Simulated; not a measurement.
# Ag2Na2S2, a composed functional: a self-consistent calculation at fixed positions

Program: an electronic-structure code (development build), plane waves with its own PAW datasets. The cell is a known structure type with other elements put in, then strained and with its atoms displaced. It was generated, and needn't be a real material.

## Input

Lengths are in Å, energies in eV and positions fractional. Keys for the starting density, mixing and convergence are left out.

```yaml
crystal:
  lattice:
    - [4.201408, -0.010454, 0.050901]
    - [-0.010454, 4.186098, 0.001975]
    - [0.082626, 0.003206, 6.9623]
  atoms:
    - { symbol: Ag, position: [0.772514, 0.235805, 0.507204] }
    - { symbol: Ag, position: [0.243096, 0.750249, 0.497176] }
    - { symbol: Na, position: [0.254473, 0.287603, 0.162715] }
    - { symbol: Na, position: [0.781835, 0.735216, 0.832356] }
    - { symbol: S, position: [0.250436, 0.254027, 0.725218] }
    - { symbol: S, position: [0.740327, 0.735584, 0.293668] }
kpoints:
  mp_grid: { grid: [3, 3, 2], shift: [0, 0, 0] }
magnetization:
  spin_polarized: false
scf:
  occupations: { method: fermi_dirac }
hamiltonian:
  pseudopotentials: { kind: paw }
  xc: { preset: r2scan0, exx: 0.309 }
basis:
  ecutwfc: 500
```

## Result

The hybrid ran on the mesh above. Its free energy and density were then corrected to a 4×4×3 mesh, by adding the change that an r2SCAN run showed between the two meshes.

- Free energy: -19998.3923 eV per cell, -3333.0654 eV per atom (its zero depends on the PAW datasets)
- Valence electrons: 68
- k-points at the start of the run: 10
- Spin: not polarised

Electrons near each atom are the smooth valence density's integral over a sphere (radii in Å: Ag 1.40, Na 1.40, S 1.32). The spheres may overlap, only waves up to 11 Å⁻¹ are summed, and the values aren't ionic charges.

| Atom | Electrons |
|---|---|
| Ag 1 | 18.19 |
| Ag 2 | 18.20 |
| Na 3 | 8.21 |
| Na 4 | 8.22 |
| S 5 | 5.37 |
| S 6 | 5.40 |

Long-wave Fourier components of the smooth valence density, as the integral over the cell of the density times exp(-iG·r), in electrons:

| h k l | d, Å | Re | Im |
|---|---|---|---|
| 0 0 1 | 6.961 | -28.8 | 0.76 |
| 1 0 0 | 4.200 | 3.85 | -0.30 |
| 0 1 0 | 4.186 | -1.53 | 0.21 |
| 1 0 1 | 3.635 | -8.11 | 1.16 |
| 0 1 1 | 3.589 | -6.72 | 0.56 |
| 0 1 -1 | 3.586 | 1.98 | -1.70 |
| 1 0 -1 | 3.559 | 4.26 | -2.19 |
| 0 0 2 | 3.480 | 14.8 | -0.23 |
| 1 -1 0 | 2.973 | -6.83 | 1.76 |
| 1 1 0 | 2.958 | 7.01 | 1.99 |
| 1 -1 1 | 2.750 | 31.3 | -2.68 |
| 1 1 1 | 2.740 | -28.7 | 1.40 |
| 1 -1 -1 | 2.718 | 26.1 | -2.09 |
| 1 0 2 | 2.712 | -9.52 | 0.84 |

This state isn't known to be the ground state.
